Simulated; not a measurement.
# Cr4O4Br4, r2SCAN +U: a self-consistent calculation at fixed positions

Program: an electronic-structure code (development build), plane waves with its own PAW datasets. The cell matches entry 1534386 of the Crystallography Open Database, at 0.983 times its volume per atom.

## Input

Lengths are in Å, energies in eV and positions fractional. Keys for the starting density, mixing and convergence are left out.

```yaml
crystal:
  lattice:
    - [3.84054179, 3.21321021, 0.0]
    - [3.84054179, -3.21321021, 0.0]
    - [0.0, 0.0, 8.31139771]
  atoms:
    - { symbol: Cr, position: [0.25, 0.0, 0.102] }
    - { symbol: Cr, position: [0.75, 0.5, 0.102] }
    - { symbol: Cr, position: [0.25, 0.5, 0.898] }
    - { symbol: Cr, position: [0.75, 0.0, 0.898] }
    - { symbol: O, position: [0.0, 0.25, 0.965] }
    - { symbol: O, position: [0.5, 0.75, 0.965] }
    - { symbol: O, position: [0.0, 0.75, 0.035] }
    - { symbol: O, position: [0.5, 0.25, 0.035] }
    - { symbol: Br, position: [0.0, 0.25, 0.32] }
    - { symbol: Br, position: [0.5, 0.75, 0.32] }
    - { symbol: Br, position: [0.0, 0.75, 0.68] }
    - { symbol: Br, position: [0.5, 0.25, 0.68] }
kpoints:
  mp_grid: { grid: [4, 4, 2], shift: [0.5, 0.5, 0.0] }
magnetization:
  spin_polarized: true
scf:
  occupations: { method: fermi_dirac }
hamiltonian:
  pseudopotentials: { kind: paw }
  xc: r2scan
  hubbard:
    projectors: all-electron-ortho-atomic
    sites: [{ species: Cr, l: d, u_eff: 6.99 }]
basis:
  ecutwfc: 500
```

## Result

- Free energy: -26972.3562 eV per cell, -2247.6964 eV per atom (its zero depends on the PAW datasets)
- Energy extrapolated to zero smearing: -26972.3562 eV per cell
- Valence electrons: 108
- k-points at the start of the run: 12
- Spin: collinear
- Total spin moment of the cell: about 12.0 μB

Electrons near each atom are the smooth valence density's integral over a sphere (radii in Å: Cr 1.40, O 0.95, Br 1.40). The spheres may overlap, only waves up to 11 Å⁻¹ are summed, and the values aren't ionic charges. The spin moments are the program's own, from other spheres that don't overlap.

| Atom | Electrons | Spin moment, μB |
|---|---|---|
| Cr 1 | 13.81 | 2.58 |
| Cr 2 | 13.81 | 2.58 |
| Cr 3 | 13.81 | 2.58 |
| Cr 4 | 13.81 | 2.58 |
| O 5 | 5.87 | -0.09 |
| O 6 | 5.87 | -0.09 |
| O 7 | 5.87 | -0.09 |
| O 8 | 5.87 | -0.09 |
| Br 9 | 6.25 | -0.07 |
| Br 10 | 6.25 | -0.07 |
| Br 11 | 6.25 | -0.07 |
| Br 12 | 6.25 | -0.07 |

Long-wave Fourier components of the smooth valence density, as its integral over the cell times exp(-iG·r), in electrons:

| h k l | d, Å | Re | Im |
|---|---|---|---|
| 0 0 1 | 8.311 | 53.7 | 0.00 |
| 0 0 2 | 4.156 | 19.8 | 0.00 |
| 1 1 1 | 3.486 | -32.9 | 0.00 |
| 1 1 -1 | 3.486 | 32.9 | 0.00 |
| 1 -1 1 | 2.997 | -15.4 | 0.00 |
| 1 -1 -1 | 2.997 | 15.4 | 0.00 |
| 1 1 2 | 2.821 | -19.0 | 0.00 |
| 1 1 -2 | 2.821 | 19.0 | 0.00 |
| 0 0 3 | 2.771 | 11.1 | 0.00 |
| 1 -1 2 | 2.542 | -44.5 | 0.00 |
| 1 -1 -2 | 2.542 | 44.5 | 0.00 |
| 0 2 0 | 2.464 | 9.19 | 0.00 |
| 2 0 0 | 2.464 | -9.19 | 0.00 |
| 0 2 1 | 2.363 | 12.8 | 0.00 |

This state isn't known to be the ground state.
